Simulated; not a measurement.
# Pt4As12, a composed functional: a self-consistent calculation at fixed positions

Program: an electronic-structure code (development build), plane waves with its own PAW datasets. The cell is a known structure type with other elements put in, then strained and with its atoms displaced. It was generated, and needn't be a real material.

## Input

Lengths are in Å, energies in eV and positions fractional. Keys for the starting density, mixing and convergence are left out.

```yaml
crystal:
  lattice:
    - [-4.058179, 4.260732, 4.459914]
    - [4.157644, -3.87164, 4.170287]
    - [4.052317, 3.865779, -4.070822]
  atoms:
    - { symbol: Pt, position: [0.504208, 0.507229, 0.506606] }
    - { symbol: Pt, position: [0.98787, 0.004139, 0.500528] }
    - { symbol: Pt, position: [0.512125, 0.01402, 0.99014] }
    - { symbol: Pt, position: [0.992495, 0.484171, 0.99154] }
    - { symbol: As, position: [0.492922, 0.149712, 0.369136] }
    - { symbol: As, position: [0.815876, 0.142535, 0.655358] }
    - { symbol: As, position: [0.504756, 0.843313, 0.64682] }
    - { symbol: As, position: [0.199276, 0.853045, 0.364708] }
    - { symbol: As, position: [0.3519, 0.483376, 0.125705] }
    - { symbol: As, position: [0.653007, 0.789699, 0.130735] }
    - { symbol: As, position: [0.646772, 0.502251, 0.855393] }
    - { symbol: As, position: [0.355019, 0.21556, 0.859523] }
    - { symbol: As, position: [0.142285, 0.345831, 0.492439] }
    - { symbol: As, position: [0.154083, 0.649912, 0.800466] }
    - { symbol: As, position: [0.861, 0.667793, 0.504053] }
    - { symbol: As, position: [0.854997, 0.328178, 0.199811] }
kpoints:
  mp_grid: { grid: [3, 3, 3], shift: [0.0, 0.0, 0.5] }
magnetization:
  spin_polarized: false
scf:
  occupations: { method: fermi_dirac }
  lower_state_search: "off"
hamiltonian:
  pseudopotentials: { kind: paw }
  xc: { exchange: pbe, correlation: pbe }
basis:
  ecutwfc: 420
```

## Result

- Free energy: -108364.5745 eV per cell, -6772.7859 eV per atom (its zero depends on the PAW datasets)
- Energy extrapolated to zero smearing: -108364.4571 eV per cell
- Valence electrons: 252
- k-points at the start of the run: 14
- Spin: not polarised

Electrons near each atom are the smooth valence density's integral over a sphere (radii in Å: Pt 1.40, As 1.40). The spheres may overlap, only waves up to 11 Å⁻¹ are summed, and the values aren't ionic charges.

| Atom | Electrons |
|---|---|
| Pt 1 | 17.62 |
| Pt 2 | 17.73 |
| Pt 3 | 17.59 |
| Pt 4 | 17.45 |
| As 5 | 14.29 |
| As 6 | 14.66 |
| As 7 | 14.64 |
| As 8 | 14.29 |
| As 9 | 14.52 |
| As 10 | 14.47 |
| As 11 | 14.61 |
| As 12 | 14.66 |
| As 13 | 14.45 |
| As 14 | 14.28 |
| As 15 | 14.35 |
| As 16 | 14.46 |

Long-wave Fourier components of the smooth valence density, as its integral over the cell times exp(-iG·r), in electrons:

| h k l | d, Å | Re | Im |
|---|---|---|---|
| 1 0 0 | 6.190 | -16.4 | 2.64 |
| 0 1 0 | 6.010 | -17.1 | -3.75 |
| 1 0 -1 | 5.869 | -20.7 | 4.21 |
| 1 -1 0 | 5.774 | -11.7 | 5.53 |
| 0 0 1 | 5.757 | -16.5 | 5.60 |
| 0 1 -1 | 5.641 | -19.4 | -2.93 |
| 1 1 -1 | 4.300 | -34.8 | 0.89 |
| 1 -1 -1 | 4.104 | -31.3 | 1.88 |
| 1 -1 1 | 4.050 | -34.4 | 0.68 |
| 1 1 0 | 3.590 | -13.9 | 1.80 |
| 2 0 -1 | 3.534 | -19.2 | -4.42 |
| 1 0 1 | 3.461 | -18.2 | -0.60 |
| 0 1 1 | 3.444 | -22.4 | -5.60 |
| 2 -1 0 | 3.441 | -21.0 | 6.52 |

This state isn't known to be the ground state.
